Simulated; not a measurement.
# BaSnAg2Se4, r2SCAN: a self-consistent calculation at fixed positions

Program: an electronic-structure code (development build), plane waves with its own PAW datasets. The cell is strained, with displaced atoms. It was generated, and needn't be a real material.

## Input

Lengths are in Å, energies in eV and positions fractional. Keys for the starting density, mixing and convergence are left out.

```yaml
crystal:
  lattice:
    - [-3.528426, 3.801193, 4.038606]
    - [3.518582, -3.632934, 3.878859]
    - [3.52403, 3.628762, -3.88726]
  atoms:
    - { symbol: Ba, position: [0.000705, 0.99164, 0.998055] }
    - { symbol: Sn, position: [0.488623, 0.488595, 0.975716] }
    - { symbol: Ag, position: [0.697502, 0.200495, 0.520634] }
    - { symbol: Ag, position: [0.310096, 0.805003, 0.501338] }
    - { symbol: Se, position: [0.526452, 0.526336, 0.392967] }
    - { symbol: Se, position: [0.134425, 0.096321, 0.587822] }
    - { symbol: Se, position: [0.484176, 0.866511, 0.003908] }
    - { symbol: Se, position: [0.866114, 0.49328, 0.986873] }
kpoints:
  mp_grid: { grid: [3, 4, 4], shift: [0.5, 0.5, 0.5] }
magnetization:
  spin_polarized: false
scf:
  occupations: { method: fermi_dirac, width: 0.043 }
  lower_state_search: "off"
hamiltonian:
  pseudopotentials: { kind: paw }
  xc: r2scan
basis:
  ecutwfc: 500
```

## Result

- Free energy: -49129.6865 eV per cell, -6141.2108 eV per atom (its zero depends on the PAW datasets)
- Energy extrapolated to zero smearing: -49129.6865 eV per cell
- Valence electrons: 126
- k-points at the start of the run: 24
- Spin: not polarised

Electrons near each atom are the smooth valence density's integral over a sphere (radii in Å: Ba 1.40, Sn 1.40, Ag 1.40, Se 1.40). The spheres may overlap, only waves up to 11 Å⁻¹ are summed, and the values aren't ionic charges.

| Atom | Electrons |
|---|---|
| Ba 1 | 7.35 |
| Sn 2 | 12.50 |
| Ag 3 | 18.06 |
| Ag 4 | 18.11 |
| Se 5 | 15.15 |
| Se 6 | 15.22 |
| Se 7 | 15.23 |
| Se 8 | 15.25 |

Long-wave Fourier components of the smooth valence density, as the integral over the cell of the density times exp(-iG·r), in electrons:

| h k l | d, Å | Re | Im |
|---|---|---|---|
| 1 0 0 | 5.530 | -25.3 | 0.34 |
| 0 1 -1 | 5.305 | -26.6 | 2.08 |
| 1 0 -1 | 5.267 | 0.90 | 2.92 |
| 0 1 0 | 5.254 | -0.90 | 3.53 |
| 1 -1 0 | 5.113 | -7.54 | -4.05 |
| 0 0 1 | 5.107 | -9.95 | 3.44 |
| 1 1 -1 | 3.956 | -37.6 | 0.56 |
| 1 -1 1 | 3.712 | 7.72 | -0.87 |
| 1 -1 -1 | 3.521 | 2.31 | 3.86 |
| 2 0 -1 | 3.176 | 31.0 | 33.9 |
| 1 1 0 | 3.169 | 30.6 | -32.3 |
| 1 1 -2 | 3.088 | 24.3 | -31.0 |
| 0 2 -1 | 3.084 | 26.1 | 28.2 |
| 2 -1 0 | 3.076 | 8.80 | -26.9 |

This state isn't known to be the ground state.
